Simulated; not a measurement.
# S4Br4Ga2, PBE with spin-orbit coupling: a self-consistent calculation at fixed positions

Program: an electronic-structure code (development build), plane waves with its own PAW datasets. The cell is a known structure type with other elements put in, at an estimated volume. It was generated, and needn't be a real material.

## Input

Lengths are in Å, energies in eV and positions fractional. Keys for the starting density, mixing and convergence are left out.

```yaml
crystal:
  lattice:
    - [3.309573, 5.642321, 0.0]
    - [-3.247101, 5.642321, 0.0]
    - [-0.074191, -3.102866, 6.502145]
  atoms:
    - { symbol: S, position: [0.0388, 0.7434, 0.1332] }
    - { symbol: S, position: [0.9612, 0.2566, 0.8668] }
    - { symbol: Br, position: [0.6519, 0.582, 0.2301] }
    - { symbol: Br, position: [0.3481, 0.418, 0.7699] }
    - { symbol: S, position: [0.0907, 0.0785, 0.3254] }
    - { symbol: S, position: [0.9093, 0.9215, 0.6746] }
    - { symbol: Ga, position: [0.2534, 0.8742, 0.0003] }
    - { symbol: Ga, position: [0.7466, 0.1258, 0.9997] }
    - { symbol: Br, position: [0.5222, 0.8284, 0.77] }
    - { symbol: Br, position: [0.4778, 0.1716, 0.23] }
kpoints:
  mp_grid: { grid: [3, 3, 3], shift: [0.5, 0.0, 0.5] }
magnetization:
  noncollinear: true
  spin_orbit: true
scf:
  occupations: { method: fermi_dirac }
hamiltonian:
  pseudopotentials: { kind: paw_fr }
  xc: pbe
basis:
  ecutwfc: 420
```

## Result

- Free energy: -22307.9841 eV per cell, -2230.7984 eV per atom (its zero depends on the PAW datasets)
- Energy extrapolated to zero smearing: -22307.8424 eV per cell
- Valence electrons: 78
- k-points at the start of the run: 14
- Spin: spinor wavefunctions, with every site's spin moment under 0.01 μB

Electrons near each atom are the smooth valence density's integral over a sphere (radii in Å: S 1.32, Br 1.40, Ga 1.40). The spheres may overlap, only waves up to 11 Å⁻¹ are summed, and the values aren't ionic charges.

| Atom | Electrons |
|---|---|
| S 1 | 5.18 |
| S 2 | 5.18 |
| Br 3 | 6.02 |
| Br 4 | 6.02 |
| S 5 | 5.17 |
| S 6 | 5.17 |
| Ga 7 | 11.92 |
| Ga 8 | 11.92 |
| Br 9 | 6.02 |
| Br 10 | 6.02 |

Long-wave Fourier components of the smooth valence density, as its integral over the cell times exp(-iG·r), in electrons:

| h k l | d, Å | Re | Im |
|---|---|---|---|
| 0 0 1 | 6.502 | 28.4 | 0.00 |
| 1 0 0 | 5.516 | -0.67 | 0.00 |
| 0 1 0 | 5.510 | 19.4 | 0.00 |
| 1 1 -1 | 5.256 | 16.5 | 0.00 |
| 1 1 0 | 5.092 | 16.5 | 0.00 |
| 1 0 -1 | 4.817 | -1.09 | 0.00 |
| 0 1 -1 | 4.767 | 12.2 | 0.00 |
| 0 1 1 | 3.802 | 9.95 | 0.00 |
| 1 0 1 | 3.781 | 0.71 | 0.00 |
| 1 1 -2 | 3.510 | 4.81 | 0.00 |
| 1 1 1 | 3.367 | 10.6 | 0.00 |
| 1 -1 0 | 3.278 | -5.58 | 0.00 |
| 2 1 -1 | 3.259 | -8.85 | 0.00 |
| 0 0 2 | 3.251 | 2.10 | 0.00 |

This state isn't known to be the ground state.
